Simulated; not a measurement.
# F8Co2Sr2, PBE +U: a self-consistent calculation at fixed positions

Program: an electronic-structure code (development build), plane waves with its own PAW datasets. The cell is a known structure type with other elements put in, then strained and with its atoms displaced. It was generated, and needn't be a real material.

## Input

Lengths are in Å, energies in eV and positions fractional. Keys for the starting density, mixing and convergence are left out.

```yaml
crystal:
  lattice:
    - [-0.001014, 5.36089, 0.000778]
    - [5.366579, -0.001014, 0.004146]
    - [2.678347, 2.679106, -5.73574]
  atoms:
    - { symbol: F, position: [0.236776, 0.345259, 0.832188] }
    - { symbol: F, position: [0.087171, 0.196668, 0.320993] }
    - { symbol: F, position: [0.956859, 0.847506, 0.826534] }
    - { symbol: F, position: [0.561454, 0.500372, 0.333507] }
    - { symbol: F, position: [0.527381, 0.8928, 0.658721] }
    - { symbol: F, position: [0.694428, 0.049394, 0.159653] }
    - { symbol: F, position: [0.814655, 0.376803, 0.686219] }
    - { symbol: F, position: [0.142481, 0.7481, 0.183769] }
    - { symbol: Co, position: [0.989682, 0.011852, 0.994597], spin: 3.0 }
    - { symbol: Co, position: [0.718795, 0.261743, 0.508939], spin: -3.0 }
    - { symbol: Sr, position: [0.507989, 0.498488, 0.985037] }
    - { symbol: Sr, position: [0.254816, 0.771091, 0.484468] }
kpoints:
  mp_grid: { grid: [4, 4, 3], shift: [0.5, 0.0, 0.0] }
magnetization:
  spin_polarized: true
scf:
  occupations: { method: fermi_dirac }
hamiltonian:
  pseudopotentials: { kind: paw }
  xc: pbe
  hubbard:
    projectors: all-electron-ortho-atomic
    sites: [{ species: Co, l: d, u_eff: 3.13 }]
basis:
  ecutwfc: 420
```

## Result

- Free energy: -23816.1110 eV per cell, -1984.6759 eV per atom (its zero depends on the PAW datasets)
- Energy extrapolated to zero smearing: -23816.1110 eV per cell
- Valence electrons: 110
- k-points at the start of the run: 24
- Spin: collinear
- Total spin moment of the cell: about 0.0 μB

Electrons near each atom are the smooth valence density's integral over a sphere (radii in Å: F 0.96, Co 1.39, Sr 1.40). The spheres may overlap, only waves up to 11 Å⁻¹ are summed, and the values aren't ionic charges. The spin moments are the program's own, from other spheres that don't overlap.

| Atom | Electrons | Spin moment, μB |
|---|---|---|
| F 1 | 6.76 | 0.04 |
| F 2 | 6.73 | -0.04 |
| F 3 | 6.80 | 0.05 |
| F 4 | 6.77 | -0.04 |
| F 5 | 6.75 | -0.04 |
| F 6 | 6.91 | 0.07 |
| F 7 | 6.78 | -0.05 |
| F 8 | 6.73 | 0.04 |
| Co 9 | 18.18 | 2.22 |
| Co 10 | 17.03 | -2.40 |
| Sr 11 | 8.08 | 0.00 |
| Sr 12 | 8.09 | 0.00 |

Long-wave Fourier components of the smooth valence density, as its integral over the cell times exp(-iG·r), in electrons:

| h k l | d, Å | Re | Im |
|---|---|---|---|
| 0 0 1 | 5.738 | 0.26 | 1.26 |
| 0 1 0 | 4.864 | 9.73 | -11.0 |
| 0 1 1 | 4.858 | 13.4 | 8.49 |
| 1 0 0 | 4.858 | 9.01 | 11.0 |
| 1 0 1 | 4.857 | 13.1 | -8.93 |
| 1 -1 0 | 3.793 | 2.05 | 2.19 |
| 1 1 1 | 3.792 | 1.21 | 3.56 |
| 1 -1 1 | 3.166 | 35.4 | 3.41 |
| 1 1 0 | 3.166 | 37.5 | 2.12 |
| 1 -1 -1 | 3.163 | 34.2 | 5.55 |
| 1 1 2 | 3.162 | 33.5 | 2.76 |
| 0 1 -1 | 3.117 | 11.2 | 11.2 |
| 1 0 -1 | 3.114 | 19.8 | -10.8 |
| 1 0 2 | 3.114 | 13.0 | 15.0 |

This state isn't known to be the ground state.
